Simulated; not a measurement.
# Bi2Pd4O8Li2, r2SCAN: a self-consistent calculation at fixed positions

Program: an electronic-structure code (development build), plane waves with its own PAW datasets. The cell is strained, with displaced atoms. It was generated, and needn't be a real material.

## Input

Lengths are in Å, energies in eV and positions fractional. Keys for the starting density, mixing and convergence are left out.

```yaml
crystal:
  lattice:
    - [6.80551, 0.045309, -0.072074]
    - [0.045309, 6.764958, 0.011724]
    - [-0.045426, 0.007389, 4.364264]
  atoms:
    - { symbol: Bi, position: [0.246736, 0.247584, 0.512666] }
    - { symbol: Bi, position: [0.753061, 0.752713, 0.500384] }
    - { symbol: Pd, position: [0.001364, 0.98834, 0.99608] }
    - { symbol: Pd, position: [0.503992, 0.003483, 0.977557] }
    - { symbol: Pd, position: [0.514382, 0.48952, 0.99402] }
    - { symbol: Pd, position: [0.983426, 0.511189, 0.008529] }
    - { symbol: O, position: [0.24249, 0.003029, 0.206226] }
    - { symbol: O, position: [0.534677, 0.227262, 0.235838] }
    - { symbol: O, position: [0.254523, 0.524826, 0.262833] }
    - { symbol: O, position: [0.970984, 0.266579, 0.250353] }
    - { symbol: O, position: [0.756001, 0.024361, 0.767593] }
    - { symbol: O, position: [0.021197, 0.751917, 0.81353] }
    - { symbol: O, position: [0.752689, 0.492451, 0.787835] }
    - { symbol: O, position: [0.485871, 0.744955, 0.739541] }
    - { symbol: Li, position: [0.755898, 0.248217, 0.506798] }
    - { symbol: Li, position: [0.250527, 0.744215, 0.49991] }
kpoints:
  mp_grid: { grid: [3, 3, 4], shift: [0.5, 0.5, 0.0] }
magnetization:
  spin_polarized: false
scf:
  occupations: { method: gaussian, width: 0.0104 }
  lower_state_search: "off"
hamiltonian:
  pseudopotentials: { kind: paw }
  xc: r2scan
basis:
  ecutwfc: 500
```

## Result

- Free energy: -57719.0913 eV per cell, -3607.4432 eV per atom (its zero depends on the PAW datasets)
- Energy extrapolated to zero smearing: -57719.0913 eV per cell
- Valence electrons: 156
- k-points at the start of the run: 19
- Spin: not polarised

Electrons near each atom are the smooth valence density's integral over a sphere (radii in Å: Bi 1.40, Pd 1.40, O 0.95, Li 1.40). The spheres may overlap, only waves up to 11 Å⁻¹ are summed, and the values aren't ionic charges.

| Atom | Electrons |
|---|---|
| Bi 1 | 12.87 |
| Bi 2 | 12.93 |
| Pd 3 | 18.19 |
| Pd 4 | 17.78 |
| Pd 5 | 17.64 |
| Pd 6 | 18.13 |
| O 7 | 5.80 |
| O 8 | 5.73 |
| O 9 | 5.69 |
| O 10 | 5.73 |
| O 11 | 5.79 |
| O 12 | 5.90 |
| O 13 | 5.89 |
| O 14 | 5.74 |
| Li 15 | 3.95 |
| Li 16 | 3.73 |

Long-wave Fourier components of the smooth valence density, as its integral over the cell times exp(-iG·r), in electrons:

| h k l | d, Å | Re | Im |
|---|---|---|---|
| 1 0 0 | 6.804 | 0.98 | 4.41 |
| 0 1 0 | 6.764 | 0.48 | 0.58 |
| 1 1 0 | 4.830 | -13.0 | 0.62 |
| 1 -1 0 | 4.765 | 11.8 | -5.60 |
| 0 0 1 | 4.364 | 36.6 | 2.62 |
| 1 0 -1 | 3.709 | 17.2 | 6.43 |
| 0 1 1 | 3.673 | -15.6 | 4.00 |
| 0 1 -1 | 3.661 | 17.4 | -0.66 |
| 1 0 1 | 3.638 | -13.9 | 0.32 |
| 2 0 0 | 3.402 | 27.2 | -0.63 |
| 0 2 0 | 3.382 | 28.0 | -2.24 |
| 1 1 -1 | 3.258 | 13.1 | 1.33 |
| 1 -1 -1 | 3.246 | -12.9 | -11.9 |
| 1 1 1 | 3.218 | 13.5 | 0.48 |

This state isn't known to be the ground state.
